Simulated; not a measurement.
# Pd2Si2La, PBE: a self-consistent calculation at fixed positions

Program: an electronic-structure code (development build), plane waves with its own PAW datasets. The cell is a slab in vacuum. It was generated, and needn't be a real material.

## Input

Lengths are in Å, energies in eV and positions fractional. Keys for the starting density, mixing and convergence are left out.

```yaml
crystal:
  lattice:
    - [4.402971, 0.0, 0.0]
    - [2.291218, -8.272445, 0.0]
    - [0.0, 0.0, 9.870975]
  atoms:
    - { symbol: Pd, position: [0.306685, 0.398949, 0.026904] }
    - { symbol: Pd, position: [0.991253, 0.192413, 0.225157] }
    - { symbol: Si, position: [0.512208, 0.115223, 0.071538] }
    - { symbol: Si, position: [0.725799, 0.489661, 0.192186] }
    - { symbol: La, position: [0.129381, 0.792538, 0.147487] }
kpoints:
  mp_grid: { grid: [4, 2, 1], shift: [0.0, 0.5, 0.0] }
magnetization:
  spin_polarized: false
scf:
  occupations: { method: fermi_dirac }
  lower_state_search: "off"
hamiltonian:
  pseudopotentials: { kind: paw }
  xc: pbe
basis:
  ecutwfc: 420
```

## Result

- Free energy: -21464.1461 eV per cell, -4292.8292 eV per atom (its zero depends on the PAW datasets)
- Energy extrapolated to zero smearing: -21464.0500 eV per cell
- Valence electrons: 55
- k-points at the start of the run: 4
- Spin: not polarised

Electrons near each atom are the smooth valence density's integral over a sphere (radii in Å: Pd 1.40, Si 1.40, La 1.40). The spheres may overlap, only waves up to 11 Å⁻¹ are summed, and the values aren't ionic charges.

| Atom | Electrons |
|---|---|
| Pd 1 | 17.08 |
| Pd 2 | 17.06 |
| Si 3 | 2.96 |
| Si 4 | 2.90 |
| La 5 | 8.07 |

Long-wave Fourier components of the smooth valence density, as the integral over the cell of the density times exp(-iG·r), in electrons:

| h k l | d, Å | Re | Im |
|---|---|---|---|
| 0 0 1 | 9.871 | 30.0 | -32.6 |
| 0 1 0 | 8.272 | -6.11 | -19.6 |
| 0 1 1 | 6.340 | -21.0 | -12.3 |
| 0 1 -1 | 6.340 | 1.57 | -5.50 |
| 0 0 2 | 4.936 | -2.47 | -20.4 |
| 1 1 0 | 4.266 | 6.20 | 2.93 |
| 1 0 0 | 4.243 | 10.9 | -14.7 |
| 0 1 2 | 4.239 | -15.8 | 3.08 |
| 0 1 -2 | 4.239 | -11.6 | 1.43 |
| 0 2 0 | 4.136 | -9.05 | 5.23 |
| 1 1 1 | 3.916 | -10.0 | 4.54 |
| 1 1 -1 | 3.916 | 8.31 | 21.8 |
| 1 0 1 | 3.898 | -4.97 | -28.9 |
| 1 0 -1 | 3.898 | 0.99 | 0.54 |

This state isn't known to be the ground state.
